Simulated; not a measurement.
# Pd2Y2Ge4, a composed functional: a self-consistent calculation at fixed positions

Program: an electronic-structure code (development build), plane waves with its own PAW datasets. The cell is a known structure type with other elements put in, at an estimated volume. It was generated, and needn't be a real material.

## Input

Lengths are in Å, energies in eV and positions fractional. Keys for the starting density, mixing and convergence are left out.

```yaml
crystal:
  lattice:
    - [4.14275978, 0.0, 0.0]
    - [2.07137989, -5.00180222, 0.0]
    - [0.0, 0.0, -7.008284]
  atoms:
    - { symbol: Pd, position: [0.78756, 0.42488, 0.75] }
    - { symbol: Pd, position: [0.21244, 0.57512, 0.25] }
    - { symbol: "Y", position: [0.06858, 0.86284, 0.75] }
    - { symbol: "Y", position: [0.93142, 0.13716, 0.25] }
    - { symbol: Ge, position: [0.35706, 0.28588, 0.95022] }
    - { symbol: Ge, position: [0.64294, 0.71412, 0.45022] }
    - { symbol: Ge, position: [0.64294, 0.71412, 0.04978] }
    - { symbol: Ge, position: [0.35706, 0.28588, 0.54978] }
kpoints:
  mp_grid: { grid: [5, 4, 3], shift: [0.5, 0.5, 0.5] }
magnetization:
  spin_polarized: false
scf:
  occupations: { method: fermi_dirac, width: 0.0107 }
  lower_state_search: "off"
hamiltonian:
  pseudopotentials: { kind: paw }
  xc: { exchange: { pbe: 0.47, rpbe: 0.53 }, correlation: vwn5 }
basis:
  ecutwfc: 420
```

## Result

- Free energy: -39190.4702 eV per cell, -4898.8088 eV per atom (its zero depends on the PAW datasets)
- Energy extrapolated to zero smearing: -39190.4698 eV per cell
- Valence electrons: 114
- k-points at the start of the run: 20
- Spin: not polarised

Electrons near each atom are the smooth valence density's integral over a sphere (radii in Å: Pd 1.40, Y 1.40, Ge 1.40). The spheres may overlap, only waves up to 11 Å⁻¹ are summed, and the values aren't ionic charges.

| Atom | Electrons |
|---|---|
| Pd 1 | 17.71 |
| Pd 2 | 17.71 |
| Y 3 | 8.99 |
| Y 4 | 8.99 |
| Ge 5 | 13.11 |
| Ge 6 | 13.11 |
| Ge 7 | 13.11 |
| Ge 8 | 13.11 |

Long-wave Fourier components of the smooth valence density, as the integral over the cell of the density times exp(-iG·r), in electrons:

| h k l | d, Å | Re | Im |
|---|---|---|---|
| 0 1 0 | 5.002 | -27.4 | 0.00 |
| 0 1 1 | 4.071 | 15.6 | 0.00 |
| 0 1 -1 | 4.071 | -15.6 | 0.00 |
| 1 0 0 | 3.828 | -8.77 | 0.00 |
| 1 1 0 | 3.828 | -8.78 | 0.00 |
| 0 0 2 | 3.504 | -4.24 | 0.00 |
| 1 0 1 | 3.359 | -9.88 | 0.00 |
| 1 0 -1 | 3.359 | 9.88 | 0.00 |
| 1 1 1 | 3.359 | 9.88 | 0.00 |
| 1 1 -1 | 3.359 | -9.88 | 0.00 |
| 0 1 2 | 2.870 | 6.86 | 0.00 |
| 0 1 -2 | 2.870 | 6.86 | 0.00 |
| 1 2 0 | 2.598 | 21.1 | 0.00 |
| 1 -1 0 | 2.598 | 21.1 | 0.00 |

This state isn't known to be the ground state.
